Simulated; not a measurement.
# NBrH4, r2SCAN: a self-consistent calculation at fixed positions

Program: an electronic-structure code (development build), plane waves with its own PAW datasets. The cell is strained, with displaced atoms. It was generated, and needn't be a real material.

## Input

Lengths are in Å, energies in eV and positions fractional. Keys for the starting density, mixing and convergence are left out.

```yaml
crystal:
  lattice:
    - [4.050748, 0.033763, 0.03037]
    - [0.033763, 4.04066, -0.032151]
    - [0.03037, -0.032151, 3.996167]
  atoms:
    - { symbol: "N", position: [0.989107, 0.993157, 0.984705] }
    - { symbol: Br, position: [0.488212, 0.507443, 0.49698] }
    - { symbol: H, position: [0.137421, 0.152254, 0.157925] }
    - { symbol: H, position: [0.147532, 0.842199, 0.851796] }
    - { symbol: H, position: [0.858874, 0.84675, 0.155605] }
    - { symbol: H, position: [0.839058, 0.15959, 0.835937] }
kpoints:
  mp_grid: { grid: [5, 5, 5], shift: [0.5, 0.0, 0.5] }
magnetization:
  spin_polarized: false
scf:
  occupations: { method: fermi_dirac }
  lower_state_search: "off"
hamiltonian:
  pseudopotentials: { kind: paw }
  xc: r2scan
basis:
  ecutwfc: 500
```

## Result

- Free energy: -3244.6342 eV per cell, -540.7724 eV per atom (its zero depends on the PAW datasets)
- Energy extrapolated to zero smearing: -3244.6342 eV per cell
- Valence electrons: 16
- k-points at the start of the run: 63
- Spin: not polarised

Electrons near each atom are the smooth valence density's integral over a sphere (radii in Å: N 1.02, Br 1.40, H 0.66). The spheres may overlap, only waves up to 11 Å⁻¹ are summed, and the values aren't ionic charges.

| Atom | Electrons |
|---|---|
| N 1 | 5.52 |
| Br 2 | 6.12 |
| H 3 | 0.77 |
| H 4 | 0.95 |
| H 5 | 0.88 |
| H 6 | 0.81 |

Long-wave Fourier components of the smooth valence density, as its integral over the cell times exp(-iG·r), in electrons:

| h k l | d, Å | Re | Im |
|---|---|---|---|
| 1 0 0 | 4.050 | 1.21 | -0.02 |
| 0 1 0 | 4.040 | 1.12 | 0.39 |
| 0 0 1 | 3.995 | 1.12 | 0.30 |
| 1 1 0 | 2.885 | 6.76 | 0.48 |
| 1 0 1 | 2.866 | 6.59 | 0.71 |
| 0 1 -1 | 2.864 | 6.60 | -0.27 |
| 1 -1 0 | 2.836 | 6.50 | 0.37 |
| 1 0 -1 | 2.823 | 6.55 | 0.10 |
| 0 1 1 | 2.818 | 6.45 | 0.40 |
| 1 1 -1 | 2.340 | 1.62 | -0.78 |
| 1 1 1 | 2.338 | 1.49 | 1.34 |
| 1 -1 1 | 2.337 | 1.55 | -0.85 |
| 1 -1 -1 | 2.289 | 1.58 | 0.53 |
| 2 0 0 | 2.025 | 2.65 | 0.38 |

This state isn't known to be the ground state.
